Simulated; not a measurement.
# Sn2Lu2Pd4, PBE with spin-orbit coupling: a self-consistent calculation at fixed positions

Program: an electronic-structure code (development build), plane waves with its own PAW datasets. The cell is strained, with displaced atoms. It was generated, and needn't be a real material.

## Input

Lengths are in Å, energies in eV and positions fractional. Keys for the starting density, mixing and convergence are left out.

```yaml
crystal:
  lattice:
    - [-3.280237, 0.137038, 3.40745]
    - [3.180063, -0.005728, 3.307276]
    - [-0.142766, 6.701966, 0.13131]
  atoms:
    - { symbol: Sn, position: [0.005581, 0.99168, 0.493698] }
    - { symbol: Sn, position: [0.508967, 0.499681, 0.010031] }
    - { symbol: Lu, position: [0.004508, 0.998393, 0.001421] }
    - { symbol: Lu, position: [0.494677, 0.500691, 0.501845] }
    - { symbol: Pd, position: [0.016038, 0.508309, 0.256055], spin: 1, spin_axis: [-0.02129, 0.99958, 0.01958] }
    - { symbol: Pd, position: [0.497573, 0.002375, 0.742535], spin: 1, spin_axis: [-0.02129, 0.99958, 0.01958] }
    - { symbol: Pd, position: [0.999063, 0.501267, 0.748911], spin: 1, spin_axis: [-0.02129, 0.99958, 0.01958] }
    - { symbol: Pd, position: [0.486911, 0.002579, 0.249339], spin: 1, spin_axis: [-0.02129, 0.99958, 0.01958] }
kpoints:
  mp_grid: { grid: [4, 4, 3], shift: [0.5, 0.5, 0.0] }
magnetization:
  noncollinear: true
  spin_orbit: true
scf:
  occupations: { method: fermi_dirac, width: 0.0234 }
hamiltonian:
  pseudopotentials: { kind: paw_fr }
  xc: pbe
basis:
  ecutwfc: 420
```

## Result

- Free energy: -69458.0304 eV per cell, -8682.2538 eV per atom (its zero depends on the PAW datasets)
- Energy extrapolated to zero smearing: -69458.0275 eV per cell
- Valence electrons: 150
- k-points at the start of the run: 48
- Spin: spinor wavefunctions, with every site's spin moment under 0.01 μB

Electrons near each atom are the smooth valence density's integral over a sphere (radii in Å: Sn 1.40, Lu 1.40, Pd 1.40). The spheres may overlap, only waves up to 11 Å⁻¹ are summed, and the values aren't ionic charges.

| Atom | Electrons |
|---|---|
| Sn 1 | 12.39 |
| Sn 2 | 12.36 |
| Lu 3 | 23.00 |
| Lu 4 | 23.04 |
| Pd 5 | 17.43 |
| Pd 6 | 17.38 |
| Pd 7 | 17.38 |
| Pd 8 | 17.43 |

Long-wave Fourier components of the smooth valence density, as its integral over the cell times exp(-iG·r), in electrons:

| h k l | d, Å | Re | Im |
|---|---|---|---|
| 0 0 1 | 6.694 | -1.45 | -1.20 |
| 1 0 0 | 4.720 | -0.02 | -3.95 |
| 0 1 0 | 4.585 | -0.01 | 1.28 |
| 1 0 1 | 3.967 | 17.1 | 0.95 |
| 0 1 -1 | 3.790 | 18.7 | -0.22 |
| 0 1 1 | 3.775 | 19.9 | -0.64 |
| 1 0 -1 | 3.756 | 21.5 | 1.16 |
| 1 1 0 | 3.354 | 3.89 | 0.99 |
| 0 0 2 | 3.347 | 3.72 | -1.67 |
| 1 -1 0 | 3.227 | 3.75 | -2.44 |
| 1 1 1 | 3.046 | 1.98 | -2.45 |
| 1 -1 1 | 2.956 | 0.87 | -1.93 |
| 1 1 -1 | 2.954 | 0.03 | -0.52 |
| 1 -1 -1 | 2.860 | 1.12 | -0.25 |

This state isn't known to be the ground state.
